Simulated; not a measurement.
# ZrSnAg2S4, a composed functional: a self-consistent calculation at fixed positions

Program: an electronic-structure code (development build), plane waves with its own PAW datasets. The cell is a known structure type with other elements put in, at an estimated volume. It was generated, and needn't be a real material.

## Input

Lengths are in Å, energies in eV and positions fractional. Keys for the starting density, mixing and convergence are left out.

```yaml
crystal:
  lattice:
    - [-3.4524, 3.931968, 3.320156]
    - [3.4524, -3.931968, 3.320156]
    - [3.4524, 3.931968, -3.320156]
  atoms:
    - { symbol: Zr, position: [0.0, 0.0, 0.0] }
    - { symbol: Sn, position: [0.5, 0.0, 0.5] }
    - { symbol: Ag, position: [0.2041, 0.5, 0.7041] }
    - { symbol: Ag, position: [0.7959, 0.5, 0.2959] }
    - { symbol: S, position: [0.5335, 0.3959, 0.5262] }
    - { symbol: S, position: [0.8697, 0.0073, 0.4738] }
    - { symbol: S, position: [0.4665, 0.9927, 0.8624] }
    - { symbol: S, position: [0.1303, 0.6041, 0.1376] }
kpoints:
  mp_grid: { grid: [4, 4, 4], shift: [0.0, 0.0, 0.0] }
magnetization:
  spin_polarized: false
scf:
  occupations: { method: fermi_dirac, width: 0.0463 }
  lower_state_search: "off"
hamiltonian:
  pseudopotentials: { kind: paw }
  xc: { exchange: r2scan, correlation: pbe }
basis:
  ecutwfc: 500
```

## Result

- Free energy: -29064.9025 eV per cell, -3633.1128 eV per atom (its zero depends on the PAW datasets)
- Energy extrapolated to zero smearing: -29064.8704 eV per cell
- Valence electrons: 88
- k-points at the start of the run: 18
- Spin: not polarised

Electrons near each atom are the smooth valence density's integral over a sphere (radii in Å: Zr 1.40, Sn 1.40, Ag 1.40, S 1.32). The spheres may overlap, only waves up to 11 Å⁻¹ are summed, and the values aren't ionic charges.

| Atom | Electrons |
|---|---|
| Zr 1 | 9.63 |
| Sn 2 | 12.60 |
| Ag 3 | 18.12 |
| Ag 4 | 18.12 |
| S 5 | 5.48 |
| S 6 | 5.48 |
| S 7 | 5.48 |
| S 8 | 5.48 |

Long-wave Fourier components of the smooth valence density, as its integral over the cell times exp(-iG·r), in electrons:

| h k l | d, Å | Re | Im |
|---|---|---|---|
| 0 0 1 | 5.189 | -14.7 | 0.00 |
| 1 -1 0 | 5.189 | -14.7 | 0.00 |
| 0 1 -1 | 5.074 | 4.35 | 0.00 |
| 1 0 0 | 5.074 | 4.35 | 0.00 |
| 0 1 0 | 4.786 | -10.8 | 0.00 |
| 1 0 -1 | 4.786 | -10.8 | 0.00 |
| 1 -1 1 | 3.932 | -15.2 | 0.00 |
| 1 -1 -1 | 3.452 | 33.5 | 0.00 |
| 1 1 -1 | 3.320 | 32.3 | 0.00 |
| 0 1 -2 | 3.038 | 34.8 | -8.35 |
| 1 0 1 | 3.038 | 34.8 | -8.35 |
| 1 -2 1 | 3.038 | 34.8 | -8.35 |
| 2 -1 0 | 3.038 | 34.8 | 8.35 |
| 0 1 1 | 2.854 | 5.82 | 5.27 |

This state isn't known to be the ground state.
